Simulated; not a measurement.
# Ru2Tm2Ge2, r2SCAN: a self-consistent calculation at fixed positions

Program: an electronic-structure code (development build), plane waves with its own PAW datasets. The cell is a known structure type with other elements put in, then strained and with its atoms displaced. It was generated, and needn't be a real material.

## Input

Lengths are in Å, energies in eV and positions fractional. Keys for the starting density, mixing and convergence are left out.

```yaml
crystal:
  lattice:
    - [4.052293, 0.006764, 0.080523]
    - [0.006764, 4.051196, -0.030513]
    - [0.132155, -0.050078, 6.574601]
  atoms:
    - { symbol: Ru, position: [0.762474, 0.254232, 0.998737] }
    - { symbol: Ru, position: [0.240881, 0.736203, 0.011703] }
    - { symbol: Tm, position: [0.23643, 0.252729, 0.669867] }
    - { symbol: Tm, position: [0.761516, 0.713167, 0.339025] }
    - { symbol: Ge, position: [0.272039, 0.28415, 0.183768] }
    - { symbol: Ge, position: [0.726915, 0.755871, 0.840614] }
kpoints:
  mp_grid: { grid: [5, 5, 3], shift: [0.5, 0.0, 0.5] }
magnetization:
  spin_polarized: false
scf:
  occupations: { method: fermi_dirac, width: 0.0751 }
  lower_state_search: standard
hamiltonian:
  pseudopotentials: { kind: paw }
  xc: r2scan
basis:
  ecutwfc: 500
```

## Result

- Free energy: -46233.0564 eV per cell, -7705.5094 eV per atom (its zero depends on the PAW datasets)
- Energy extrapolated to zero smearing: -46232.8546 eV per cell
- Valence electrons: 106
- k-points at the start of the run: 38
- Spin: not polarised

Electrons near each atom are the smooth valence density's integral over a sphere (radii in Å: Ru 1.40, Tm 1.40, Ge 1.40). The spheres may overlap, only waves up to 11 Å⁻¹ are summed, and the values aren't ionic charges.

| Atom | Electrons |
|---|---|
| Ru 1 | 15.78 |
| Ru 2 | 15.86 |
| Tm 3 | 20.97 |
| Tm 4 | 20.97 |
| Ge 5 | 13.91 |
| Ge 6 | 13.99 |

Long-wave Fourier components of the smooth valence density, as its integral over the cell times exp(-iG·r), in electrons:

| h k l | d, Å | Re | Im |
|---|---|---|---|
| 0 0 1 | 6.570 | 19.6 | -1.29 |
| 0 1 0 | 4.051 | -7.90 | -0.28 |
| 1 0 0 | 4.050 | 1.33 | -0.02 |
| 1 0 1 | 3.511 | 8.89 | 0.83 |
| 0 1 -1 | 3.472 | -11.4 | -4.67 |
| 0 1 1 | 3.425 | 11.9 | 6.35 |
| 1 0 -1 | 3.388 | -11.3 | 0.35 |
| 0 0 2 | 3.285 | -6.60 | 1.29 |
| 1 1 0 | 2.869 | -30.3 | -0.83 |
| 1 -1 0 | 2.859 | 30.1 | 0.20 |
| 1 -1 1 | 2.659 | -29.1 | 4.20 |
| 1 1 1 | 2.647 | 26.2 | 1.85 |
| 1 1 -1 | 2.613 | 20.5 | 3.65 |
| 1 0 2 | 2.603 | -39.5 | 3.29 |

This state isn't known to be the ground state.
